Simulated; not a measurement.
# Na4O8Ga4, a composed functional: a self-consistent calculation at fixed positions

Program: an electronic-structure code (development build), plane waves with its own PAW datasets. The cell is disordered. It was generated, and needn't be a real material.

## Input

Lengths are in Å, energies in eV and positions fractional. Keys for the starting density, mixing and convergence are left out.

```yaml
crystal:
  lattice:
    - [6.888813, -0.007534, -1.120006]
    - [-0.921153, 6.310141, -0.374487]
    - [0.619188, -0.195399, 5.256912]
  atoms:
    - { symbol: Na, position: [0.135117, 0.993765, 0.436806] }
    - { symbol: Na, position: [0.346612, 0.210673, 0.002393] }
    - { symbol: Na, position: [0.413091, 0.752591, 0.114255] }
    - { symbol: Na, position: [0.074582, 0.464944, 0.338077] }
    - { symbol: O, position: [0.355722, 0.329843, 0.528343] }
    - { symbol: O, position: [0.002066, 0.620495, 0.939183] }
    - { symbol: O, position: [0.872312, 0.81724, 0.106361] }
    - { symbol: O, position: [0.696651, 0.767235, 0.832744] }
    - { symbol: O, position: [0.017456, 0.916179, 0.856271] }
    - { symbol: O, position: [0.501205, 0.519475, 0.75875] }
    - { symbol: O, position: [0.231671, 0.722049, 0.697725] }
    - { symbol: O, position: [0.687471, 0.137954, 0.023961] }
    - { symbol: Ga, position: [0.674521, 0.501246, 0.316373] }
    - { symbol: Ga, position: [0.733696, 0.897717, 0.462478] }
    - { symbol: Ga, position: [0.984364, 0.283711, 0.797948] }
    - { symbol: Ga, position: [0.633273, 0.240954, 0.644894] }
kpoints:
  mp_grid: { grid: [3, 3, 4], shift: [0.0, 0.5, 0.5] }
magnetization:
  spin_polarized: false
scf:
  occupations: { method: fermi_dirac }
  lower_state_search: "off"
hamiltonian:
  pseudopotentials: { kind: paw }
  xc:
    exchange: { pbe: { weight: 1.0, kappa: 0.903, mu: 0.2019 } }
    correlation: pbe
basis:
  ecutwfc: 420
```

## Result

- Free energy: -25553.0412 eV per cell, -1597.0651 eV per atom (its zero depends on the PAW datasets)
- Energy extrapolated to zero smearing: -25552.9113 eV per cell
- Valence electrons: 136
- k-points at the start of the run: 18
- Spin: not polarised

Electrons near each atom are the smooth valence density's integral over a sphere (radii in Å: Na 1.40, O 0.95, Ga 1.40). The spheres may overlap, only waves up to 11 Å⁻¹ are summed, and the values aren't ionic charges.

| Atom | Electrons |
|---|---|
| Na 1 | 8.36 |
| Na 2 | 8.30 |
| Na 3 | 8.30 |
| Na 4 | 8.33 |
| O 5 | 5.46 |
| O 6 | 5.35 |
| O 7 | 5.37 |
| O 8 | 5.34 |
| O 9 | 5.32 |
| O 10 | 5.38 |
| O 11 | 5.31 |
| O 12 | 5.41 |
| Ga 13 | 11.77 |
| Ga 14 | 11.94 |
| Ga 15 | 11.84 |
| Ga 16 | 12.11 |

Long-wave Fourier components of the smooth valence density, as the integral over the cell of the density times exp(-iG·r), in electrons:

| h k l | d, Å | Re | Im |
|---|---|---|---|
| 1 0 0 | 6.904 | 0.90 | 15.3 |
| 0 1 0 | 6.286 | -3.78 | -2.82 |
| 0 0 1 | 5.255 | -2.73 | 10.4 |
| 1 -1 0 | 5.010 | 8.85 | -1.55 |
| 1 1 0 | 4.355 | 3.18 | 7.59 |
| 1 0 -1 | 4.307 | 2.60 | -8.43 |
| 0 1 -1 | 4.289 | -12.0 | 2.59 |
| 1 0 1 | 4.066 | 4.86 | -1.88 |
| 0 1 1 | 3.815 | 13.3 | 9.46 |
| 1 -1 1 | 3.722 | -9.71 | -3.71 |
| 1 1 -1 | 3.569 | 0.69 | -13.6 |
| 1 -1 -1 | 3.537 | -0.81 | 5.50 |
| 2 0 0 | 3.452 | -1.75 | -17.0 |
| 2 -1 0 | 3.222 | -9.12 | 9.69 |

This state isn't known to be the ground state.
